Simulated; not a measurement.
# Bi6Pb2Rh2, a composed functional: a self-consistent calculation at fixed positions

Program: an electronic-structure code (development build), plane waves with its own PAW datasets. The cell is a known structure type with other elements put in, at an estimated volume. It was generated, and needn't be a real material.

## Input

Lengths are in Å, energies in eV and positions fractional. Keys for the starting density, mixing and convergence are left out.

```yaml
crystal:
  lattice:
    - [0.0, 7.4297049, 0.0]
    - [7.4297049, 0.0, 0.0]
    - [3.71485195, 3.71485195, -5.25381477]
  atoms:
    - { symbol: Bi, position: [0.25, 0.2312, 0.5] }
    - { symbol: Bi, position: [0.75, 0.7688, 0.5] }
    - { symbol: Bi, position: [0.25941, 0.25941, 0.98118] }
    - { symbol: Bi, position: [0.24059, 0.74059, 0.01882] }
    - { symbol: Bi, position: [0.74059, 0.74059, 0.01882] }
    - { symbol: Bi, position: [0.75941, 0.25941, 0.98118] }
    - { symbol: Pb, position: [0.25, 0.74967, 0.5] }
    - { symbol: Pb, position: [0.75, 0.25033, 0.5] }
    - { symbol: Rh, position: [0.0, 0.0, 0.0] }
    - { symbol: Rh, position: [0.5, 0.5, 0.0] }
kpoints:
  mp_grid: { grid: [3, 3, 4], shift: [0.5, 0.5, 0.0] }
magnetization:
  spin_polarized: false
scf:
  occupations: { method: fermi_dirac }
  lower_state_search: "off"
hamiltonian:
  pseudopotentials: { kind: paw }
  xc: { exchange: { slater: 0.84, pbe: 0.16 }, correlation: lyp }
basis:
  ecutwfc: 420
```

## Result

- Free energy: -107835.6348 eV per cell, -10783.5635 eV per atom (its zero depends on the PAW datasets)
- Energy extrapolated to zero smearing: -107835.4729 eV per cell
- Valence electrons: 152
- k-points at the start of the run: 19
- Spin: not polarised

Electrons near each atom are the smooth valence density's integral over a sphere (radii in Å: Bi 1.40, Pb 1.40, Rh 1.40). The spheres may overlap, only waves up to 11 Å⁻¹ are summed, and the values aren't ionic charges.

| Atom | Electrons |
|---|---|
| Bi 1 | 12.84 |
| Bi 2 | 12.84 |
| Bi 3 | 12.84 |
| Bi 4 | 12.85 |
| Bi 5 | 12.84 |
| Bi 6 | 12.85 |
| Pb 7 | 11.90 |
| Pb 8 | 11.90 |
| Rh 9 | 16.61 |
| Rh 10 | 16.61 |

Long-wave Fourier components of the smooth valence density, as its integral over the cell times exp(-iG·r), in electrons:

| h k l | d, Å | Re | Im |
|---|---|---|---|
| 0 1 0 | 6.066 | -0.06 | 0.00 |
| 0 1 1 | 6.066 | 0.06 | 0.00 |
| 0 0 1 | 5.254 | 30.1 | 0.00 |
| 1 1 1 | 5.254 | 30.3 | 0.00 |
| 1 -1 0 | 5.254 | 30.3 | 0.00 |
| 1 1 0 | 3.715 | 24.0 | 0.00 |
| 1 1 2 | 3.715 | 24.0 | 0.00 |
| 1 -1 1 | 3.715 | 24.0 | 0.00 |
| 1 -1 -1 | 3.715 | 24.0 | 0.00 |
| 0 2 1 | 3.715 | 23.3 | 0.00 |
| 2 0 1 | 3.715 | 23.9 | 0.00 |
| 0 1 2 | 3.168 | 7.83 | 0.00 |
| 0 1 -1 | 3.168 | -7.83 | 0.00 |
| 1 2 1 | 3.168 | 3.97 | 0.00 |

This state isn't known to be the ground state.
